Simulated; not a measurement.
# Pb2Ru2, r2SCAN: a self-consistent calculation at fixed positions

Program: an electronic-structure code (development build), plane waves with its own PAW datasets. The cell is a known structure type with other elements put in, at an estimated volume. It was generated, and needn't be a real material.

## Input

Lengths are in Å, energies in eV and positions fractional. Keys for the starting density, mixing and convergence are left out.

```yaml
crystal:
  lattice:
    - [4.032247, 0.0, 0.0]
    - [-2.016123, 3.492029, 0.0]
    - [0.0, 0.0, 5.620707]
  atoms:
    - { symbol: Pb, position: [0.3333, 0.6667, 0.25] }
    - { symbol: Pb, position: [0.6666, 0.3333, 0.75] }
    - { symbol: Ru, position: [0.0, 0.0, 0.0] }
    - { symbol: Ru, position: [0.0, 0.0, 0.5] }
kpoints:
  mp_grid: { grid: [5, 5, 3], shift: [0.0, 0.0, 0.0] }
magnetization:
  spin_polarized: false
scf:
  occupations: { method: fermi_dirac }
  lower_state_search: "off"
hamiltonian:
  pseudopotentials: { kind: paw }
  xc: r2scan
basis:
  ecutwfc: 500
```

## Result

- Free energy: -35621.0302 eV per cell, -8905.2576 eV per atom (its zero depends on the PAW datasets)
- Energy extrapolated to zero smearing: -35620.9581 eV per cell
- Valence electrons: 60
- k-points at the start of the run: 18
- Spin: not polarised

Electrons near each atom are the smooth valence density's integral over a sphere (radii in Å: Pb 1.40, Ru 1.40). The spheres may overlap, only waves up to 11 Å⁻¹ are summed, and the values aren't ionic charges.

| Atom | Electrons |
|---|---|
| Pb 1 | 12.29 |
| Pb 2 | 12.29 |
| Ru 3 | 15.27 |
| Ru 4 | 15.27 |

Long-wave Fourier components of the smooth valence density, as its integral over the cell times exp(-iG·r), in electrons:

| h k l | d, Å | Re | Im |
|---|---|---|---|
| 0 1 0 | 3.492 | 13.3 | 0.00 |
| 1 0 0 | 3.492 | 13.3 | 0.00 |
| 1 -1 0 | 3.492 | 13.3 | 0.00 |
| 0 1 1 | 2.966 | 12.8 | 0.00 |
| 0 1 -1 | 2.966 | -12.8 | 0.00 |
| 1 0 1 | 2.966 | -12.8 | 0.00 |
| 1 0 -1 | 2.966 | 12.8 | 0.00 |
| 1 -1 1 | 2.966 | 12.8 | 0.00 |
| 1 -1 -1 | 2.966 | -12.8 | 0.00 |
| 0 0 2 | 2.810 | 4.16 | 0.00 |
| 0 1 2 | 2.189 | 18.3 | 0.00 |
| 0 1 -2 | 2.189 | 18.3 | 0.00 |
| 1 0 2 | 2.189 | 18.3 | 0.00 |
| 1 0 -2 | 2.189 | 18.3 | 0.00 |

This state isn't known to be the ground state.
